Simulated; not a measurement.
# Rb2OsCl6, r2SCAN: a self-consistent calculation at fixed positions

Program: an electronic-structure code (development build), plane waves with its own PAW datasets. The cell is a known structure type with other elements put in, at an estimated volume. It was generated, and needn't be a real material.

## Input

Lengths are in Å, energies in eV and positions fractional. Keys for the starting density, mixing and convergence are left out.

```yaml
crystal:
  lattice:
    - [0.0, 5.010832, 5.010832]
    - [5.010832, 0.0, 5.010832]
    - [5.010832, 5.010832, 0.0]
  atoms:
    - { symbol: Rb, position: [0.25, 0.25, 0.25] }
    - { symbol: Rb, position: [0.75, 0.75, 0.75] }
    - { symbol: Os, position: [0.0, 0.0, 0.0] }
    - { symbol: Cl, position: [0.757, 0.243, 0.243] }
    - { symbol: Cl, position: [0.243, 0.757, 0.243] }
    - { symbol: Cl, position: [0.243, 0.757, 0.757] }
    - { symbol: Cl, position: [0.757, 0.243, 0.757] }
    - { symbol: Cl, position: [0.243, 0.243, 0.757] }
    - { symbol: Cl, position: [0.757, 0.757, 0.243] }
kpoints:
  mp_grid: { grid: [3, 3, 3], shift: [0.0, 0.0, 0.0] }
magnetization:
  spin_polarized: false
scf:
  occupations: { method: fermi_dirac, width: 0.0107 }
  lower_state_search: "off"
hamiltonian:
  pseudopotentials: { kind: paw }
  xc: r2scan
basis:
  ecutwfc: 500
```

## Result

- Free energy: -24466.8469 eV per cell, -2718.5385 eV per atom (its zero depends on the PAW datasets)
- Energy extrapolated to zero smearing: -24466.8416 eV per cell
- Valence electrons: 76
- k-points at the start of the run: 4
- Spin: not polarised

Electrons near each atom are the smooth valence density's integral over a sphere (radii in Å: Rb 1.40, Os 1.40, Cl 1.28). The spheres may overlap, only waves up to 11 Å⁻¹ are summed, and the values aren't ionic charges.

| Atom | Electrons |
|---|---|
| Rb 1 | 7.44 |
| Rb 2 | 7.44 |
| Os 3 | 14.52 |
| Cl 4 | 6.20 |
| Cl 5 | 6.20 |
| Cl 6 | 6.20 |
| Cl 7 | 6.20 |
| Cl 8 | 6.20 |
| Cl 9 | 6.20 |

Long-wave Fourier components of the smooth valence density, as its integral over the cell times exp(-iG·r), in electrons:

| h k l | d, Å | Re | Im |
|---|---|---|---|
| 0 0 1 | 5.786 | 14.9 | 0.00 |
| 0 1 0 | 5.786 | 14.9 | 0.00 |
| 1 0 0 | 5.786 | 14.9 | 0.00 |
| 1 1 1 | 5.786 | 14.9 | 0.00 |
| 0 1 1 | 5.011 | 10.7 | 0.00 |
| 1 0 1 | 5.011 | 10.7 | 0.00 |
| 1 1 0 | 5.011 | 10.7 | 0.00 |
| 0 1 -1 | 3.543 | 11.8 | 0.00 |
| 1 0 -1 | 3.543 | 11.8 | 0.00 |
| 1 1 2 | 3.543 | 11.8 | 0.00 |
| 1 -1 0 | 3.543 | 11.8 | 0.00 |
| 1 2 1 | 3.543 | 11.8 | 0.00 |
| 2 1 1 | 3.543 | 11.8 | 0.00 |
| 0 1 2 | 3.022 | 8.70 | 0.00 |

This state isn't known to be the ground state.
